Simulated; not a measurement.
# AsF6Cs2, PBE: a self-consistent calculation at fixed positions

Program: an electronic-structure code (development build), plane waves with its own PAW datasets. The cell is a known structure type with other elements put in, at an estimated volume, with no exact symmetry. It was generated, and needn't be a real material.

## Input

Lengths are in Å, energies in eV and positions fractional. Keys for the starting density, mixing and convergence are left out.

```yaml
crystal:
  lattice:
    - [6.35654424, 0.09409867, -0.03417816]
    - [-3.09678019, 5.47420041, -0.0673026]
    - [-0.02688805, -0.07666118, 5.00788899]
  atoms:
    - { symbol: As, position: [0.998226, 0.995593, 0.982508] }
    - { symbol: F, position: [0.296393, 0.19972, 0.203739] }
    - { symbol: F, position: [0.843426, 0.165257, 0.212532] }
    - { symbol: F, position: [0.880046, 0.724498, 0.216379] }
    - { symbol: F, position: [0.134585, 0.315303, 0.769053] }
    - { symbol: F, position: [0.115152, 0.846462, 0.772158] }
    - { symbol: F, position: [0.750809, 0.919199, 0.810561] }
    - { symbol: Cs, position: [0.34423, 0.717154, 0.316353] }
    - { symbol: Cs, position: [0.666562, 0.330036, 0.679076] }
kpoints:
  mp_grid: { grid: [3, 3, 4], shift: [0.5, 0.5, 0.5] }
magnetization:
  spin_polarized: true
scf:
  occupations: { method: fermi_dirac }
hamiltonian:
  pseudopotentials: { kind: paw }
  xc: pbe
basis:
  ecutwfc: 420
```

## Result

- Free energy: -21051.8327 eV per cell, -2339.0925 eV per atom (its zero depends on the PAW datasets)
- Energy extrapolated to zero smearing: -21051.7967 eV per cell
- Valence electrons: 75
- k-points at the start of the run: 18
- Spin: collinear
- Total spin moment of the cell: about 0.7 μB

Electrons near each atom are the smooth valence density's integral over a sphere (radii in Å: As 1.40, F 0.96, Cs 1.40). The spheres may overlap, only waves up to 11 Å⁻¹ are summed, and the values aren't ionic charges. The spin moments are the program's own, from other spheres that don't overlap.

| Atom | Electrons | Spin moment, μB |
|---|---|---|
| As 1 | 15.57 | 0.08 |
| F 2 | 6.66 | 0.12 |
| F 3 | 6.66 | 0.07 |
| F 4 | 6.68 | 0.08 |
| F 5 | 6.65 | 0.07 |
| F 6 | 6.74 | 0.07 |
| F 7 | 6.85 | 0.04 |
| Cs 8 | 6.70 | 0.00 |
| Cs 9 | 6.70 | 0.00 |

Long-wave Fourier components of the smooth valence density, as its integral over the cell times exp(-iG·r), in electrons:

| h k l | d, Å | Re | Im |
|---|---|---|---|
| 1 0 0 | 5.578 | 22.1 | 1.27 |
| 0 1 0 | 5.518 | 19.6 | -2.16 |
| 1 -1 0 | 5.438 | 16.6 | 0.88 |
| 0 0 1 | 5.006 | 16.2 | 1.11 |
| 1 0 -1 | 3.771 | 15.6 | -2.57 |
| 0 1 -1 | 3.765 | 14.9 | -2.36 |
| 1 -1 1 | 3.695 | 14.6 | 2.14 |
| 1 0 1 | 3.682 | 14.7 | 5.45 |
| 1 -1 -1 | 3.671 | 16.9 | 0.12 |
| 0 1 1 | 3.653 | 15.3 | 1.73 |
| 1 1 0 | 3.225 | 9.63 | 6.71 |
| 2 -1 0 | 3.177 | 8.54 | -2.90 |
| 1 -2 0 | 3.144 | 4.00 | 3.13 |
| 2 0 0 | 2.789 | -4.23 | 2.95 |

This state isn't known to be the ground state.
